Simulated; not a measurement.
# TlCF2, r2SCAN: a self-consistent calculation at fixed positions

Program: an electronic-structure code (development build), plane waves with its own PAW datasets. The cell is a known structure type with other elements put in, at an estimated volume. It was generated, and needn't be a real material.

## Input

Lengths are in Å, energies in eV and positions fractional. Keys for the starting density, mixing and convergence are left out.

```yaml
crystal:
  lattice:
    - [3.853904, 0.0, 0.0]
    - [-1.926952, 3.337584, 0.0]
    - [0.0, -2.225053, 5.294448]
  atoms:
    - { symbol: Tl, position: [0.0, 0.0, 0.0] }
    - { symbol: C, position: [0.5, 0.0, 0.5] }
    - { symbol: F, position: [0.4175, 0.835, 0.2525] }
    - { symbol: F, position: [0.5825, 0.165, 0.7475] }
kpoints:
  mp_grid: { grid: [6, 6, 4], shift: [0.0, 0.0, 0.0] }
magnetization:
  spin_polarized: false
scf:
  occupations: { method: fermi_dirac }
  lower_state_search: "off"
hamiltonian:
  pseudopotentials: { kind: paw }
  xc: r2scan
basis:
  ecutwfc: 500
```

## Result

- Free energy: -13319.2103 eV per cell, -3329.8026 eV per atom (its zero depends on the PAW datasets)
- Energy extrapolated to zero smearing: -13319.1685 eV per cell
- Valence electrons: 31
- k-points at the start of the run: 47
- Spin: not polarised

Electrons near each atom are the smooth valence density's integral over a sphere (radii in Å: Tl 1.40, C 1.06, F 0.96). The spheres may overlap, only waves up to 11 Å⁻¹ are summed, and the values aren't ionic charges.

| Atom | Electrons |
|---|---|
| Tl 1 | 11.25 |
| C 2 | 4.86 |
| F 3 | 6.90 |
| F 4 | 6.90 |

Long-wave Fourier components of the smooth valence density, as its integral over the cell times exp(-iG·r), in electrons:

| h k l | d, Å | Re | Im |
|---|---|---|---|
| 0 0 1 | 5.294 | 6.72 | 0.00 |
| 0 1 -1 | 3.266 | -4.33 | 0.00 |
| 1 0 0 | 3.266 | -4.33 | 0.00 |
| 1 -1 0 | 3.266 | -4.33 | 0.00 |
| 0 1 0 | 3.077 | 14.7 | 0.00 |
| 1 0 -1 | 3.077 | 14.7 | 0.00 |
| 1 -1 1 | 3.077 | 14.7 | 0.00 |
| 0 0 2 | 2.647 | -1.92 | 0.00 |
| 0 1 -2 | 2.555 | 2.69 | 0.00 |
| 1 0 1 | 2.555 | 2.68 | 0.00 |
| 1 -1 -1 | 2.555 | 2.68 | 0.00 |
| 0 1 1 | 2.301 | 11.3 | 0.00 |
| 1 0 -2 | 2.301 | 11.3 | 0.00 |
| 1 -1 2 | 2.301 | 11.3 | 0.00 |

This state isn't known to be the ground state.
